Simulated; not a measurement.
# PbN3Hf, r2SCAN: a self-consistent calculation at fixed positions

Program: an electronic-structure code (development build), plane waves with its own PAW datasets. The cell is disordered. It was generated, and needn't be a real material.

## Input

Lengths are in Å, energies in eV and positions fractional. Keys for the starting density, mixing and convergence are left out.

```yaml
crystal:
  lattice:
    - [5.183524, 0.219966, -0.20329]
    - [0.602431, 4.323661, 0.402081]
    - [0.263942, -0.196503, 3.854823]
  atoms:
    - { symbol: Pb, position: [0.857654, 0.068348, 0.919445] }
    - { symbol: "N", position: [0.093653, 0.74443, 0.389627] }
    - { symbol: "N", position: [0.285211, 0.103996, 0.647733] }
    - { symbol: "N", position: [0.234408, 0.325881, 0.188955] }
    - { symbol: Hf, position: [0.609523, 0.611223, 0.418114] }
kpoints:
  mp_grid: { grid: [4, 4, 5], shift: [0.5, 0.5, 0.5] }
magnetization:
  spin_polarized: false
scf:
  occupations: { method: fermi_dirac, width: 0.1438 }
  lower_state_search: "off"
hamiltonian:
  pseudopotentials: { kind: paw }
  xc: r2scan
basis:
  ecutwfc: 500
```

## Result

- Free energy: -28799.5620 eV per cell, -5759.9124 eV per atom (its zero depends on the PAW datasets)
- Energy extrapolated to zero smearing: -28799.4589 eV per cell
- Valence electrons: 55
- k-points at the start of the run: 40
- Spin: not polarised

Electrons near each atom are the smooth valence density's integral over a sphere (radii in Å: Pb 1.40, N 1.02, Hf 1.40). The spheres may overlap, only waves up to 11 Å⁻¹ are summed, and the values aren't ionic charges.

| Atom | Electrons |
|---|---|
| Pb 1 | 12.00 |
| N 2 | 4.43 |
| N 3 | 4.36 |
| N 4 | 4.32 |
| Hf 5 | 23.51 |

Long-wave Fourier components of the smooth valence density, as its integral over the cell times exp(-iG·r), in electrons:

| h k l | d, Å | Re | Im |
|---|---|---|---|
| 1 0 0 | 5.111 | -7.03 | 11.4 |
| 0 1 0 | 4.311 | -5.57 | 7.16 |
| 0 0 1 | 3.863 | -12.9 | -8.13 |
| 1 1 0 | 3.621 | 6.97 | -12.7 |
| 1 0 1 | 3.109 | 15.3 | 4.05 |
| 1 0 -1 | 3.055 | 13.3 | -8.50 |
| 1 -1 0 | 3.044 | 21.4 | 3.52 |
| 0 1 1 | 2.946 | 23.0 | -1.53 |
| 0 1 -1 | 2.813 | 6.92 | -26.8 |
| 1 1 1 | 2.714 | -3.25 | 17.1 |
| 1 1 -1 | 2.576 | 6.46 | 14.4 |
| 2 0 0 | 2.555 | -2.57 | -11.0 |
| 1 -1 -1 | 2.417 | -9.29 | 15.2 |
| 2 1 0 | 2.388 | 10.1 | 24.1 |

This state isn't known to be the ground state.
